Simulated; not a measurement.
# Sb8Y6, r2SCAN: a self-consistent calculation at fixed positions

Program: an electronic-structure code (development build), plane waves with its own PAW datasets. The cell is a known structure type with other elements put in, at an estimated volume. It was generated, and needn't be a real material.

## Input

Lengths are in Å, energies in eV and positions fractional. Keys for the starting density, mixing and convergence are left out.

```yaml
crystal:
  lattice:
    - [-4.609903, 4.609903, 4.609903]
    - [4.609903, -4.609903, 4.609903]
    - [4.609903, 4.609903, -4.609903]
  atoms:
    - { symbol: Sb, position: [0.166, 0.166, 0.166] }
    - { symbol: Sb, position: [0.834, 0.5, 0.0] }
    - { symbol: Sb, position: [0.5, 0.0, 0.334] }
    - { symbol: Sb, position: [0.0, 0.834, 0.5] }
    - { symbol: Sb, position: [0.334, 0.5, 0.0] }
    - { symbol: Sb, position: [0.666, 0.666, 0.666] }
    - { symbol: Sb, position: [0.0, 0.334, 0.5] }
    - { symbol: Sb, position: [0.5, 0.0, 0.834] }
    - { symbol: "Y", position: [0.25, 0.625, 0.375] }
    - { symbol: "Y", position: [0.375, 0.25, 0.625] }
    - { symbol: "Y", position: [0.75, 0.875, 0.125] }
    - { symbol: "Y", position: [0.125, 0.75, 0.875] }
    - { symbol: "Y", position: [0.625, 0.375, 0.25] }
    - { symbol: "Y", position: [0.875, 0.125, 0.75] }
kpoints:
  mp_grid: { grid: [3, 3, 3], shift: [0.0, 0.0, 0.0] }
magnetization:
  spin_polarized: false
scf:
  occupations: { method: fermi_dirac, width: 0.0294 }
  lower_state_search: "off"
hamiltonian:
  pseudopotentials: { kind: paw }
  xc: r2scan
basis:
  ecutwfc: 500
```

## Result

- Free energy: -75164.8550 eV per cell, -5368.9182 eV per atom (its zero depends on the PAW datasets)
- Energy extrapolated to zero smearing: -75164.8374 eV per cell
- Valence electrons: 186
- k-points at the start of the run: 4
- Spin: not polarised

Electrons near each atom are the smooth valence density's integral over a sphere (radii in Å: Sb 1.40, Y 1.40). The spheres may overlap, only waves up to 11 Å⁻¹ are summed, and the values aren't ionic charges.

| Atom | Electrons |
|---|---|
| Sb 1 | 13.20 |
| Sb 2 | 13.20 |
| Sb 3 | 13.20 |
| Sb 4 | 13.20 |
| Sb 5 | 13.20 |
| Sb 6 | 13.20 |
| Sb 7 | 13.20 |
| Sb 8 | 13.20 |
| Y 9 | 8.81 |
| Y 10 | 8.81 |
| Y 11 | 8.81 |
| Y 12 | 8.81 |
| Y 13 | 8.81 |
| Y 14 | 8.81 |

Long-wave Fourier components of the smooth valence density, as its integral over the cell times exp(-iG·r), in electrons:

| h k l | d, Å | Re | Im |
|---|---|---|---|
| 0 1 1 | 3.764 | -18.4 | 0.07 |
| 0 1 -2 | 3.764 | -18.4 | 0.07 |
| 0 2 -1 | 3.764 | 18.4 | 0.07 |
| 1 0 1 | 3.764 | -18.4 | 0.07 |
| 1 0 -2 | 3.764 | 18.4 | -0.07 |
| 1 1 0 | 3.764 | -18.4 | 0.07 |
| 1 1 -2 | 3.764 | 18.4 | -0.07 |
| 1 -2 0 | 3.764 | -18.4 | 0.07 |
| 1 -2 1 | 3.764 | 18.4 | -0.07 |
| 2 0 -1 | 3.764 | -18.4 | -0.07 |
| 2 -1 0 | 3.764 | 18.4 | 0.07 |
| 2 -1 -1 | 3.764 | 18.4 | 0.07 |
| 0 0 2 | 3.260 | 8.03 | 0.00 |
| 0 2 0 | 3.260 | 8.03 | 0.00 |

This state isn't known to be the ground state.
